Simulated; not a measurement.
# Si2Co2Ho, LDA: a self-consistent calculation at fixed positions

Program: an electronic-structure code (development build), plane waves with its own PAW datasets. The cell is a known structure type with other elements put in, then strained and with its atoms displaced. It was generated, and needn't be a real material.

## Input

Lengths are in Å, energies in eV and positions fractional. Keys for the starting density, mixing and convergence are left out.

```yaml
crystal:
  lattice:
    - [-0.022328, 3.797559, -0.006227]
    - [3.966289, -0.022328, -0.060318]
    - [2.04758, 1.895421, -4.986653]
  atoms:
    - { symbol: Si, position: [0.35301, 0.413217, 0.197798] }
    - { symbol: Si, position: [0.522962, 0.585658, 0.781787] }
    - { symbol: Co, position: [0.719364, 0.30961, 0.551659] }
    - { symbol: Co, position: [0.230372, 0.808166, 0.500752] }
    - { symbol: Ho, position: [0.977658, 0.985475, 0.983217] }
kpoints:
  mp_grid: { grid: [5, 5, 4], shift: [0.5, 0.0, 0.5] }
magnetization:
  spin_polarized: false
scf:
  occupations: { method: fermi_dirac }
  lower_state_search: "off"
hamiltonian:
  pseudopotentials: { kind: paw }
  xc: lda
basis:
  ecutwfc: 420
```

## Result

- Free energy: -22442.0648 eV per cell, -4488.4130 eV per atom (its zero depends on the PAW datasets)
- Energy extrapolated to zero smearing: -22441.6976 eV per cell
- Valence electrons: 63
- k-points at the start of the run: 50
- Spin: not polarised

Electrons near each atom are the smooth valence density's integral over a sphere (radii in Å: Si 1.40, Co 1.39, Ho 1.40). The spheres may overlap, only waves up to 11 Å⁻¹ are summed, and the values aren't ionic charges.

| Atom | Electrons |
|---|---|
| Si 1 | 3.76 |
| Si 2 | 4.47 |
| Co 3 | 16.97 |
| Co 4 | 16.86 |
| Ho 5 | 19.14 |

Long-wave Fourier components of the smooth valence density, as its integral over the cell times exp(-iG·r), in electrons:

| h k l | d, Å | Re | Im |
|---|---|---|---|
| 0 0 1 | 4.952 | -10.7 | 6.86 |
| 0 1 1 | 3.720 | 16.6 | 0.51 |
| 0 1 0 | 3.643 | 12.2 | 1.44 |
| 1 0 1 | 3.550 | 9.11 | 2.61 |
| 1 0 0 | 3.542 | 11.3 | 0.87 |
| 1 -1 0 | 2.758 | -6.47 | -10.9 |
| 1 1 1 | 2.727 | -8.72 | 13.7 |
| 0 1 2 | 2.576 | 6.46 | 8.53 |
| 0 1 -1 | 2.500 | 8.55 | 0.61 |
| 1 0 2 | 2.496 | 17.7 | 3.20 |
| 1 0 -1 | 2.487 | 16.1 | 1.90 |
| 0 0 2 | 2.476 | 30.7 | -4.64 |
| 1 -1 -1 | 2.429 | 28.4 | 13.4 |
| 1 1 2 | 2.413 | 28.4 | -6.08 |

This state isn't known to be the ground state.
